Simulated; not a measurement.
# CsIO3, r2SCAN: a self-consistent calculation at fixed positions

Program: an electronic-structure code (development build), plane waves with its own PAW datasets. The cell is a slab in vacuum. It was generated, and needn't be a real material.

## Input

Lengths are in Å, energies in eV and positions fractional. Keys for the starting density, mixing and convergence are left out.

```yaml
crystal:
  lattice:
    - [6.564836, 0.0, 0.0]
    - [-0.09755, -4.729524, 0.0]
    - [0.0, 0.0, 11.399079]
  atoms:
    - { symbol: Cs, position: [0.222323, 0.324506, 0.062945] }
    - { symbol: I, position: [0.68795, 0.766558, 0.057111] }
    - { symbol: O, position: [0.494144, 0.791409, 0.183954] }
    - { symbol: O, position: [0.012566, 0.808885, 0.243777] }
    - { symbol: O, position: [0.698656, 0.421958, 0.061691] }
kpoints:
  mp_grid: { grid: [3, 4, 1], shift: [0.0, 0.0, 0.0] }
magnetization:
  spin_polarized: false
scf:
  occupations: { method: fermi_dirac }
  lower_state_search: "off"
hamiltonian:
  pseudopotentials: { kind: paw }
  xc: r2scan
basis:
  ecutwfc: 500
```

## Result

- Free energy: -14909.9061 eV per cell, -2981.9812 eV per atom (its zero depends on the PAW datasets)
- Energy extrapolated to zero smearing: -14909.7783 eV per cell
- Valence electrons: 44
- k-points at the start of the run: 7
- Spin: not polarised

Electrons near each atom are the smooth valence density's integral over a sphere (radii in Å: Cs 1.40, I 1.40, O 0.95). The spheres may overlap, only waves up to 11 Å⁻¹ are summed, and the values aren't ionic charges.

| Atom | Electrons |
|---|---|
| Cs 1 | 6.67 |
| I 2 | 16.01 |
| O 3 | 5.53 |
| O 4 | 5.22 |
| O 5 | 5.94 |

Long-wave Fourier components of the smooth valence density, as its integral over the cell times exp(-iG·r), in electrons:

| h k l | d, Å | Re | Im |
|---|---|---|---|
| 0 0 1 | 11.399 | 30.5 | -22.7 |
| 1 0 0 | 6.563 | -6.24 | 11.7 |
| 0 0 2 | 5.699 | 9.61 | -22.3 |
| 1 0 1 | 5.688 | -4.20 | 12.9 |
| 1 0 -1 | 5.688 | -11.3 | 9.69 |
| 0 1 0 | 4.729 | -2.49 | 15.8 |
| 0 1 1 | 4.368 | 6.75 | 6.45 |
| 0 1 -1 | 4.368 | -15.9 | 8.46 |
| 1 0 2 | 4.303 | 1.42 | 16.5 |
| 1 0 -2 | 4.303 | -13.2 | 2.26 |
| 1 -1 0 | 3.875 | 13.1 | 3.33 |
| 1 1 0 | 3.800 | -10.7 | -5.95 |
| 0 0 3 | 3.800 | 4.03 | -12.4 |
| 1 -1 1 | 3.669 | 11.8 | 0.06 |

This state isn't known to be the ground state.
